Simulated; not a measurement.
# Cs2Cl4Ag2, r2SCAN: a self-consistent calculation at fixed positions

Program: an electronic-structure code (development build), plane waves with its own PAW datasets. The cell is a crystal's, with a point defect. It was generated, and needn't be a real material. It carries a charge of -1 e.

## Input

Lengths are in Å, energies in eV and positions fractional. Keys for the starting density, mixing and convergence are left out.

```yaml
crystal:
  lattice:
    - [0.043766, 4.468963, 0.028821]
    - [9.542141, -2.139332, -0.311009]
    - [0.177324, -0.037461, -5.758904]
  atoms:
    - { symbol: Cs, position: [0.583672, 0.15644, 0.75342] }
    - { symbol: Cs, position: [0.418541, 0.838935, 0.24697] }
    - { symbol: Cl, position: [0.198153, 0.409106, 0.234091] }
    - { symbol: Ag, position: [0.786681, 0.594581, 0.765388] }
    - { symbol: Cl, position: [0.965191, 0.84965, 0.753173] }
    - { symbol: Cl, position: [0.056057, 0.13908, 0.233421] }
    - { symbol: Ag, position: [0.260814, 0.447934, 0.737405] }
    - { symbol: Cl, position: [0.791196, 0.561676, 0.252162] }
kpoints:
  mp_grid: { grid: [4, 2, 3], shift: [0.5, 0.0, 0.5] }
magnetization:
  spin_polarized: true
scf:
  occupations: { method: fermi_dirac, width: 0.0418 }
hamiltonian:
  pseudopotentials: { kind: paw }
  xc: r2scan
total_charge: -1
basis:
  ecutwfc: 500
```

## Result

- Free energy: -30914.5797 eV per cell, -3864.3225 eV per atom (its zero depends on the PAW datasets)
- Energy extrapolated to zero smearing: -30914.5730 eV per cell
- Valence electrons: 85
- k-points at the start of the run: 12
- Spin: collinear
- Total spin moment of the cell: about 0.3 μB

Electrons near each atom are the smooth valence density's integral over a sphere (radii in Å: Cs 1.40, Cl 1.28, Ag 1.40). The spheres may overlap, only waves up to 11 Å⁻¹ are summed, and the values aren't ionic charges. The spin moments are the program's own, from other spheres that don't overlap.

| Atom | Electrons | Spin moment, μB |
|---|---|---|
| Cs 1 | 6.70 | 0.00 |
| Cs 2 | 6.71 | 0.00 |
| Cl 3 | 6.22 | 0.16 |
| Ag 4 | 18.08 | 0.00 |
| Cl 5 | 6.28 | 0.00 |
| Cl 6 | 6.25 | 0.04 |
| Ag 7 | 18.04 | 0.00 |
| Cl 8 | 6.22 | 0.09 |

Long-wave Fourier components of the smooth valence density, as the integral over the cell of the density times exp(-iG·r), in electrons:

| h k l | d, Å | Re | Im |
|---|---|---|---|
| 0 1 0 | 9.549 | -27.4 | 3.65 |
| 0 0 1 | 5.750 | 1.81 | 21.5 |
| 0 1 1 | 5.067 | -3.74 | -18.5 |
| 0 1 -1 | 4.796 | 4.03 | 19.5 |
| 0 2 0 | 4.774 | 17.7 | -4.29 |
| 1 0 0 | 4.370 | 6.54 | -0.86 |
| 1 -1 0 | 4.331 | 12.8 | -0.97 |
| 0 2 1 | 3.791 | 3.96 | 9.47 |
| 1 1 0 | 3.693 | -17.4 | 3.24 |
| 1 -2 0 | 3.623 | -26.8 | -1.68 |
| 0 2 -1 | 3.566 | -4.48 | -13.1 |
| 1 -1 -1 | 3.506 | -8.13 | -9.74 |
| 1 0 1 | 3.480 | -4.85 | 1.73 |
| 1 0 -1 | 3.478 | 6.58 | 1.89 |

This state isn't known to be the ground state.
